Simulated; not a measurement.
# Te6Rb2Hf2Ag2, a composed functional +U: a self-consistent calculation at fixed positions

Program: an electronic-structure code (development build), plane waves with its own PAW datasets. The cell is strained, with displaced atoms. It was generated, and needn't be a real material.

## Input

Lengths are in Å, energies in eV and positions fractional. Keys for the starting density, mixing and convergence are left out.

```yaml
crystal:
  lattice:
    - [9.057768, 0.052558, 0.194058]
    - [0.024632, 4.203554, 0.040583]
    - [-3.789104, 0.0741, 10.327476]
  atoms:
    - { symbol: Te, position: [0.096418, 0.750575, 0.862373] }
    - { symbol: Te, position: [0.898374, 0.256392, 0.136124] }
    - { symbol: Rb, position: [0.732612, 0.238709, 0.712197] }
    - { symbol: Rb, position: [0.258561, 0.72491, 0.29452] }
    - { symbol: Te, position: [0.456752, 0.242709, 0.124302] }
    - { symbol: Te, position: [0.553368, 0.77152, 0.872941] }
    - { symbol: Hf, position: [0.690135, 0.75291, 0.163705] }
    - { symbol: Hf, position: [0.307794, 0.264673, 0.840157] }
    - { symbol: Te, position: [0.73989, 0.724955, 0.43535] }
    - { symbol: Te, position: [0.264564, 0.258012, 0.556248] }
    - { symbol: Ag, position: [0.085227, 0.737809, 0.598817] }
    - { symbol: Ag, position: [0.930454, 0.233983, 0.3933] }
kpoints:
  mp_grid: { grid: [2, 4, 2], shift: [0.0, 0.5, 0.5] }
magnetization:
  spin_polarized: false
scf:
  occupations: { method: fermi_dirac }
  lower_state_search: "off"
hamiltonian:
  pseudopotentials: { kind: paw }
  xc: { exchange: slater, correlation: pbe }
  hubbard:
    projectors: all-electron-ortho-atomic
    sites: [{ species: Hf, l: d, u_eff: 4.69 }]
basis:
  ecutwfc: 420
```

## Result

- Free energy: -92459.1635 eV per cell, -7704.9303 eV per atom (its zero depends on the PAW datasets)
- Energy extrapolated to zero smearing: -92459.1630 eV per cell
- Valence electrons: 204
- k-points at the start of the run: 8
- Spin: not polarised

Electrons near each atom are the smooth valence density's integral over a sphere (radii in Å: Te 1.40, Rb 1.40, Hf 1.40, Ag 1.40). The spheres may overlap, only waves up to 11 Å⁻¹ are summed, and the values aren't ionic charges.

| Atom | Electrons |
|---|---|
| Te 1 | 14.15 |
| Te 2 | 14.17 |
| Rb 3 | 7.44 |
| Rb 4 | 7.44 |
| Te 5 | 14.21 |
| Te 6 | 14.18 |
| Hf 7 | 23.69 |
| Hf 8 | 23.62 |
| Te 9 | 14.12 |
| Te 10 | 14.12 |
| Ag 11 | 18.02 |
| Ag 12 | 18.03 |

Eigenvalues of the Hubbard occupation matrices (for one spin):

- Hf 7 5d: 0.13 0.17 0.19 0.39 0.41
- Hf 8 5d: 0.13 0.14 0.18 0.38 0.41

Long-wave Fourier components of the smooth valence density, as its integral over the cell times exp(-iG·r), in electrons:

| h k l | d, Å | Re | Im |
|---|---|---|---|
| 0 0 1 | 10.405 | 5.72 | -1.43 |
| 1 0 0 | 8.569 | 6.35 | -0.37 |
| 1 0 -1 | 8.012 | -86.8 | 3.42 |
| 1 0 1 | 5.761 | 14.3 | 1.37 |
| 1 0 -2 | 5.270 | -6.37 | -5.19 |
| 0 0 2 | 5.202 | -7.18 | 2.37 |
| 2 0 -1 | 4.511 | -4.67 | 1.93 |
| 2 0 0 | 4.285 | -21.2 | -3.10 |
| 0 1 0 | 4.203 | -2.39 | -0.14 |
| 2 0 -2 | 4.006 | 20.4 | 0.33 |
| 0 1 1 | 3.922 | 3.88 | -1.58 |
| 1 0 2 | 3.919 | 26.5 | -1.11 |
| 0 1 -1 | 3.872 | 1.05 | -0.36 |
| 1 1 0 | 3.799 | -29.4 | 3.53 |

This state isn't known to be the ground state.
